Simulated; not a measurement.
# Be17O18, r2SCAN: a self-consistent calculation at fixed positions

Program: an electronic-structure code (development build), plane waves with its own PAW datasets. The cell is a crystal's, with a point defect. It was generated, and needn't be a real material.

## Input

Lengths are in Å, energies in eV and positions fractional. Keys for the starting density, mixing and convergence are left out.

```yaml
crystal:
  lattice:
    - [8.02320672, 0.0, 0.0]
    - [-4.01160336, 6.94830084, 0.0]
    - [0.0, 0.0, 4.31915962]
  atoms:
    - { symbol: Be, position: [0.111111111, 0.222222222, 0.0] }
    - { symbol: Be, position: [0.111111111, 0.555555556, 0.0] }
    - { symbol: Be, position: [0.444444444, 0.888888889, 0.0] }
    - { symbol: Be, position: [0.444444444, 0.222222222, 0.0] }
    - { symbol: Be, position: [0.444444444, 0.555555556, 0.0] }
    - { symbol: Be, position: [0.777777778, 0.888888889, 0.0] }
    - { symbol: Be, position: [0.777777778, 0.222222222, 0.0] }
    - { symbol: Be, position: [0.777777778, 0.555555556, 0.0] }
    - { symbol: Be, position: [0.222222222, 0.777777778, 0.5] }
    - { symbol: Be, position: [0.222222222, 0.111111111, 0.5] }
    - { symbol: Be, position: [0.222222222, 0.444444444, 0.5] }
    - { symbol: Be, position: [0.555555556, 0.777777778, 0.5] }
    - { symbol: Be, position: [0.555555556, 0.111111111, 0.5] }
    - { symbol: Be, position: [0.555555556, 0.444444444, 0.5] }
    - { symbol: Be, position: [0.888888889, 0.777777778, 0.5] }
    - { symbol: Be, position: [0.888888889, 0.111111111, 0.5] }
    - { symbol: Be, position: [0.888888889, 0.444444444, 0.5] }
    - { symbol: O, position: [0.111111111, 0.888888889, 0.388591421], spin: 0.5 }
    - { symbol: O, position: [0.111111111, 0.222222222, 0.379] }
    - { symbol: O, position: [0.111111111, 0.555555556, 0.379] }
    - { symbol: O, position: [0.444444444, 0.888888889, 0.379] }
    - { symbol: O, position: [0.444444444, 0.222222222, 0.379] }
    - { symbol: O, position: [0.444444444, 0.555555556, 0.379] }
    - { symbol: O, position: [0.777777778, 0.888888889, 0.379] }
    - { symbol: O, position: [0.777777778, 0.222222222, 0.379] }
    - { symbol: O, position: [0.777777778, 0.555555556, 0.379] }
    - { symbol: O, position: [0.225045943, 0.774954057, 0.875924969], spin: 0.5 }
    - { symbol: O, position: [0.225045943, 0.116758552, 0.875924969], spin: 0.5 }
    - { symbol: O, position: [0.222222222, 0.444444444, 0.879] }
    - { symbol: O, position: [0.555555556, 0.777777778, 0.879] }
    - { symbol: O, position: [0.555555556, 0.111111111, 0.879] }
    - { symbol: O, position: [0.555555556, 0.444444444, 0.879] }
    - { symbol: O, position: [0.883241448, 0.774954057, 0.875924969], spin: 0.5 }
    - { symbol: O, position: [0.888888889, 0.111111111, 0.879] }
    - { symbol: O, position: [0.888888889, 0.444444444, 0.879] }
kpoints:
  mp_grid: { grid: [3, 3, 4], shift: [0.0, 0.0, 0.0] }
magnetization:
  spin_polarized: true
scf:
  occupations: { method: fermi_dirac, width: 0.0123 }
hamiltonian:
  pseudopotentials: { kind: paw }
  xc: r2scan
basis:
  ecutwfc: 500
```

## Result

- Free energy: -11871.9525 eV per cell, -339.1986 eV per atom (its zero depends on the PAW datasets)
- Energy extrapolated to zero smearing: -11871.9517 eV per cell
- Valence electrons: 142
- k-points at the start of the run: 10
- Spin: collinear
- Total spin moment of the cell: about 2.0 μB

Electrons near each atom are the smooth valence density's integral over a sphere (radii in Å: Be 1.31, O 0.95). The spheres may overlap, only waves up to 11 Å⁻¹ are summed, and the values aren't ionic charges. The spin moments are the program's own, from other spheres that don't overlap.

| Atom | Electrons | Spin moment, μB |
|---|---|---|
| Be 1 | 4.69 | 0.00 |
| Be 2 | 4.69 | 0.00 |
| Be 3 | 4.69 | 0.00 |
| Be 4 | 4.69 | 0.00 |
| Be 5 | 4.66 | 0.00 |
| Be 6 | 4.69 | 0.00 |
| Be 7 | 4.67 | 0.00 |
| Be 8 | 4.69 | 0.00 |
| Be 9 | 4.70 | 0.00 |
| Be 10 | 4.70 | 0.00 |
| Be 11 | 4.66 | 0.00 |
| Be 12 | 4.66 | 0.00 |
| Be 13 | 4.66 | 0.00 |
| Be 14 | 4.66 | 0.00 |
| Be 15 | 4.70 | 0.00 |
| Be 16 | 4.66 | 0.00 |
| Be 17 | 4.66 | 0.00 |
| O 18 | 5.72 | 0.49 |
| O 19 | 6.00 | 0.01 |
| O 20 | 6.00 | 0.01 |
| O 21 | 6.00 | 0.01 |
| O 22 | 6.00 | 0.01 |
| O 23 | 6.00 | 0.00 |
| O 24 | 6.00 | 0.01 |
| O 25 | 6.00 | 0.00 |
| O 26 | 6.00 | 0.01 |
| O 27 | 5.80 | 0.32 |
| O 28 | 5.80 | 0.32 |
| O 29 | 5.99 | 0.04 |
| O 30 | 5.99 | 0.04 |
| O 31 | 6.00 | 0.00 |
| O 32 | 5.99 | 0.04 |
| O 33 | 5.80 | 0.32 |
| O 34 | 6.00 | 0.00 |
| O 35 | 6.00 | 0.00 |

Long-wave Fourier components of the smooth valence density, as its integral over the cell times exp(-iG·r), in electrons:

| h k l | d, Å | Re | Im |
|---|---|---|---|
| 0 1 0 | 6.948 | -1.51 | -1.14 |
| 1 0 0 | 6.948 | -1.51 | 1.14 |
| 1 -1 0 | 6.948 | -0.23 | 1.88 |
| 0 0 1 | 4.319 | -1.43 | 0.43 |
| 1 1 0 | 4.012 | -1.48 | 0.00 |
| 1 -2 0 | 4.012 | 0.74 | 1.29 |
| 2 -1 0 | 4.012 | 0.74 | 1.29 |
| 0 1 1 | 3.668 | -1.14 | -0.70 |
| 0 1 -1 | 3.668 | -0.82 | -0.87 |
| 1 0 1 | 3.668 | -0.82 | 0.87 |
| 1 0 -1 | 3.668 | -1.14 | 0.70 |
| 1 -1 1 | 3.668 | -0.04 | 1.34 |
| 1 -1 -1 | 3.668 | -0.35 | 1.14 |
| 0 2 0 | 3.474 | -0.53 | -1.23 |

This state isn't known to be the ground state.
